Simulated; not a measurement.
# Li6Dy2Rb4, PBE: a self-consistent calculation at fixed positions

Program: an electronic-structure code (development build), plane waves with its own PAW datasets. The cell is a known structure type with other elements put in, at an estimated volume. It was generated, and needn't be a real material.

## Input

Lengths are in Å, energies in eV and positions fractional. Keys for the starting density, mixing and convergence are left out.

```yaml
crystal:
  lattice:
    - [2.46331516, 4.26658377, 0.0]
    - [-2.46331516, 4.26658377, 0.0]
    - [0.0, 0.0, 15.69656399]
  atoms:
    - { symbol: Li, position: [0.3333, 0.3334, 0.322] }
    - { symbol: Li, position: [0.3333, 0.3334, 0.822] }
    - { symbol: Li, position: [0.6667, 0.6666, 0.178] }
    - { symbol: Li, position: [0.6667, 0.6666, 0.678] }
    - { symbol: Li, position: [0.0, 0.0, 0.25] }
    - { symbol: Li, position: [0.0, 0.0, 0.75] }
    - { symbol: Dy, position: [0.0, 0.0, 0.0] }
    - { symbol: Dy, position: [0.0, 0.0, 0.5] }
    - { symbol: Rb, position: [0.3333, 0.3334, 0.126095] }
    - { symbol: Rb, position: [0.3333, 0.3334, 0.626095] }
    - { symbol: Rb, position: [0.6667, 0.6666, 0.373905] }
    - { symbol: Rb, position: [0.6667, 0.6666, 0.873905] }
kpoints:
  mp_grid: { grid: [4, 4, 2], shift: [0.0, 0.0, 0.0] }
magnetization:
  spin_polarized: true
scf:
  occupations: { method: cold, width: 0.2704 }
hamiltonian:
  pseudopotentials: { kind: paw }
  xc: pbe
basis:
  ecutwfc: 420
```

## Result

- Free energy: -35499.4298 eV per cell, -2958.2858 eV per atom (its zero depends on the PAW datasets)
- Energy extrapolated to zero smearing: -35499.4197 eV per cell
- Valence electrons: 94
- k-points at the start of the run: 14
- Spin: collinear
- Total spin moment of the cell: about 9.9 μB

Electrons near each atom are the smooth valence density's integral over a sphere (radii in Å: Li 1.40, Dy 1.40, Rb 1.40). The spheres may overlap, only waves up to 11 Å⁻¹ are summed, and the values aren't ionic charges. The spin moments are the program's own, from other spheres that don't overlap.

| Atom | Electrons | Spin moment, μB |
|---|---|---|
| Li 1 | 2.54 | 0.00 |
| Li 2 | 2.54 | 0.00 |
| Li 3 | 2.54 | 0.00 |
| Li 4 | 2.54 | 0.00 |
| Li 5 | 2.58 | 0.01 |
| Li 6 | 2.58 | 0.01 |
| Dy 7 | 17.78 | 4.56 |
| Dy 8 | 17.78 | 4.56 |
| Rb 9 | 7.55 | 0.02 |
| Rb 10 | 7.55 | 0.02 |
| Rb 11 | 7.55 | 0.02 |
| Rb 12 | 7.55 | 0.02 |

Long-wave Fourier components of the smooth valence density, as its integral over the cell times exp(-iG·r), in electrons:

| h k l | d, Å | Re | Im |
|---|---|---|---|
| 0 0 2 | 7.848 | 24.1 | 0.00 |
| 0 1 0 | 4.267 | 19.1 | 0.00 |
| 1 0 0 | 4.267 | 19.1 | 0.00 |
| 1 1 0 | 4.267 | 19.1 | 0.00 |
| 0 0 4 | 3.924 | 10.0 | 0.00 |
| 0 1 2 | 3.748 | 14.8 | 0.00 |
| 0 1 -2 | 3.748 | 39.6 | 0.00 |
| 1 0 2 | 3.748 | 14.8 | 0.00 |
| 1 0 -2 | 3.748 | 39.6 | 0.00 |
| 1 1 2 | 3.748 | 39.6 | 0.00 |
| 1 1 -2 | 3.748 | 14.8 | 0.00 |
| 0 1 4 | 2.888 | 31.4 | 0.00 |
| 0 1 -4 | 2.888 | 42.1 | 0.00 |
| 1 0 4 | 2.888 | 31.4 | 0.00 |

This state isn't known to be the ground state. An open f shell has many self-consistent states, and a run often ends in a higher one.
